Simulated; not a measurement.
# Au2TmIn, PBE: a self-consistent calculation at fixed positions

Program: an electronic-structure code (development build), plane waves with its own PAW datasets. The cell is disordered. It was generated, and needn't be a real material.

## Input

Lengths are in Å, energies in eV and positions fractional. Keys for the starting density, mixing and convergence are left out.

```yaml
crystal:
  lattice:
    - [4.373523, 0.51055, -0.175616]
    - [-0.823115, 4.625783, 0.0319]
    - [0.632873, -0.979511, 4.050951]
  atoms:
    - { symbol: Au, position: [0.387083, 0.946931, 0.331525] }
    - { symbol: Au, position: [0.871043, 0.041686, 0.660026] }
    - { symbol: Tm, position: [0.77063, 0.455682, 0.274749] }
    - { symbol: In, position: [0.221628, 0.613223, 0.77252] }
kpoints:
  mp_grid: { grid: [4, 4, 5], shift: [0.0, 0.0, 0.0] }
magnetization:
  spin_polarized: false
scf:
  occupations: { method: fermi_dirac }
  lower_state_search: "off"
hamiltonian:
  pseudopotentials: { kind: paw }
  xc: pbe
basis:
  ecutwfc: 420
```

## Result

- Free energy: -44808.4745 eV per cell, -11202.1186 eV per atom (its zero depends on the PAW datasets)
- Energy extrapolated to zero smearing: -44808.2831 eV per cell
- Valence electrons: 74
- k-points at the start of the run: 42
- Spin: not polarised

Electrons near each atom are the smooth valence density's integral over a sphere (radii in Å: Au 1.40, Tm 1.40, In 1.40). The spheres may overlap, only waves up to 11 Å⁻¹ are summed, and the values aren't ionic charges.

| Atom | Electrons |
|---|---|
| Au 1 | 18.08 |
| Au 2 | 18.08 |
| Tm 3 | 21.04 |
| In 4 | 11.66 |

Long-wave Fourier components of the smooth valence density, as the integral over the cell of the density times exp(-iG·r), in electrons:

| h k l | d, Å | Re | Im |
|---|---|---|---|
| 0 1 0 | 4.547 | 3.30 | 2.34 |
| 1 0 0 | 4.388 | 3.12 | 10.1 |
| 0 0 1 | 4.073 | -16.3 | -9.10 |
| 0 1 -1 | 3.488 | -7.79 | -8.47 |
| 1 -1 0 | 3.224 | -18.4 | -3.63 |
| 1 0 1 | 3.097 | 8.98 | 9.89 |
| 1 1 0 | 3.095 | 10.5 | -13.3 |
| 1 0 -1 | 2.884 | -8.99 | -17.5 |
| 1 -1 1 | 2.862 | -27.9 | 13.6 |
| 0 1 1 | 2.721 | -11.9 | 9.92 |
| 1 1 -1 | 2.615 | 29.9 | -8.48 |
| 1 1 1 | 2.337 | -30.4 | 15.2 |
| 1 -1 -1 | 2.289 | 26.5 | -11.4 |
| 0 2 0 | 2.274 | 26.0 | 2.35 |

This state isn't known to be the ground state. Spin polarisation was switched off, and a magnetic state may lie much lower.
